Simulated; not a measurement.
# Ga2Mo6, HSE06: a self-consistent calculation at fixed positions

Program: an electronic-structure code (development build), plane waves with its own PAW datasets. The cell matches entry 4003974 of the Crystallography Open Database, at 1.044 times its volume per atom.

## Input

Lengths are in Å, energies in eV and positions fractional. Keys for the starting density, mixing and convergence are left out.

```yaml
crystal:
  lattice:
    - [5.010288, 0.0, 0.0]
    - [0.0, 5.010288, 0.0]
    - [0.0, 0.0, 5.010288]
  atoms:
    - { symbol: Ga, position: [0.0, 0.0, 0.0] }
    - { symbol: Ga, position: [0.5, 0.5, 0.5] }
    - { symbol: Mo, position: [0.25, 0.0, 0.5] }
    - { symbol: Mo, position: [0.5, 0.75, 0.0] }
    - { symbol: Mo, position: [0.75, 0.0, 0.5] }
    - { symbol: Mo, position: [0.5, 0.25, 0.0] }
    - { symbol: Mo, position: [0.0, 0.5, 0.75] }
    - { symbol: Mo, position: [0.0, 0.5, 0.25] }
kpoints:
  mp_grid: { grid: [2, 2, 2], shift: [0, 0, 0] }
magnetization:
  spin_polarized: false
scf:
  occupations: { method: fermi_dirac }
hamiltonian:
  pseudopotentials: { kind: paw }
  xc: hse06
basis:
  ecutwfc: 420
```

## Result

The hybrid ran on the mesh above. Its free energy and density were then corrected to a 4×4×4 mesh, by adding the change that a PBE run showed between the two meshes.

- Free energy: -37315.4970 eV per cell, -4664.4371 eV per atom (its zero depends on the PAW datasets)
- Valence electrons: 110
- k-points at the start of the run: 4
- Spin: not polarised

Electrons near each atom are the smooth valence density's integral over a sphere (radii in Å: Ga 1.40, Mo 1.40). The spheres may overlap, only waves up to 11 Å⁻¹ are summed, and the values aren't ionic charges.

| Atom | Electrons |
|---|---|
| Ga 1 | 12.45 |
| Ga 2 | 12.45 |
| Mo 3 | 12.71 |
| Mo 4 | 12.71 |
| Mo 5 | 12.71 |
| Mo 6 | 12.71 |
| Mo 7 | 12.71 |
| Mo 8 | 12.71 |

Long-wave Fourier components of the smooth valence density, as its integral over the cell times exp(-iG·r), in electrons:

| h k l | d, Å | Re | Im |
|---|---|---|---|
| 0 1 1 | 3.543 | 1.80 | 0.00 |
| 0 1 -1 | 3.543 | 1.80 | 0.00 |
| 1 0 1 | 3.543 | 1.80 | 0.00 |
| 1 0 -1 | 3.543 | 1.80 | 0.00 |
| 1 1 0 | 3.543 | 1.80 | 0.00 |
| 1 -1 0 | 3.543 | 1.80 | 0.00 |
| 0 0 2 | 2.505 | 28.7 | 0.00 |
| 0 2 0 | 2.505 | 28.7 | 0.00 |
| 2 0 0 | 2.505 | 28.7 | 0.00 |
| 0 1 2 | 2.241 | 20.8 | 0.00 |
| 0 1 -2 | 2.241 | 20.8 | 0.00 |
| 0 2 1 | 2.241 | -20.8 | 0.00 |
| 0 2 -1 | 2.241 | -20.8 | 0.00 |
| 1 0 2 | 2.241 | -20.8 | 0.00 |

This state isn't known to be the ground state.
